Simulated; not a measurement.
# PdLu, revPBE: a self-consistent calculation at fixed positions

Program: an electronic-structure code (development build), plane waves with its own PAW datasets. The cell is a known structure type with other elements put in, then strained and with its atoms displaced. It was generated, and needn't be a real material.

## Input

Lengths are in Å, energies in eV and positions fractional. Keys for the starting density, mixing and convergence are left out.

```yaml
crystal:
  lattice:
    - [3.382671, 0.061538, -0.015201]
    - [0.061538, 3.374436, -0.011671]
    - [-0.015201, -0.011671, 3.367415]
  atoms:
    - { symbol: Pd, position: [0.006795, 0.024058, 0.978759] }
    - { symbol: Lu, position: [0.500427, 0.506319, 0.503134] }
kpoints:
  mp_grid: { grid: [5, 5, 5], shift: [0.0, 0.0, 0.0] }
magnetization:
  spin_polarized: false
scf:
  occupations: { method: fermi_dirac }
  lower_state_search: "off"
hamiltonian:
  pseudopotentials: { kind: paw }
  xc: revpbe
basis:
  ecutwfc: 420
```

## Result

- Free energy: -21721.1417 eV per cell, -10860.5708 eV per atom (its zero depends on the PAW datasets)
- Energy extrapolated to zero smearing: -21721.1170 eV per cell
- Valence electrons: 43
- k-points at the start of the run: 63
- Spin: not polarised

Electrons near each atom are the smooth valence density's integral over a sphere (radii in Å: Pd 1.40, Lu 1.40). The spheres may overlap, only waves up to 11 Å⁻¹ are summed, and the values aren't ionic charges.

| Atom | Electrons |
|---|---|
| Pd 1 | 17.41 |
| Lu 2 | 22.99 |

Long-wave Fourier components of the smooth valence density, as its integral over the cell times exp(-iG·r), in electrons:

| h k l | d, Å | Re | Im |
|---|---|---|---|
| 1 0 0 | 3.381 | -5.60 | -0.50 |
| 0 1 0 | 3.373 | -5.71 | -1.20 |
| 0 0 1 | 3.367 | -5.69 | 2.06 |
| 1 1 0 | 2.432 | 24.3 | -2.47 |
| 1 0 -1 | 2.396 | 24.0 | -1.39 |
| 0 1 -1 | 2.391 | 23.7 | -2.92 |
| 1 0 1 | 2.375 | 23.9 | 0.52 |
| 0 1 1 | 2.375 | 23.9 | -1.03 |
| 1 -1 0 | 2.345 | 23.6 | 1.53 |
| 1 1 -1 | 1.982 | -5.66 | -2.03 |
| 1 1 1 | 1.961 | -5.24 | 0.34 |
| 1 -1 -1 | 1.926 | -5.20 | -0.86 |
| 1 -1 1 | 1.923 | -5.41 | 1.43 |
| 2 0 0 | 1.690 | 15.7 | -0.53 |

This state isn't known to be the ground state.
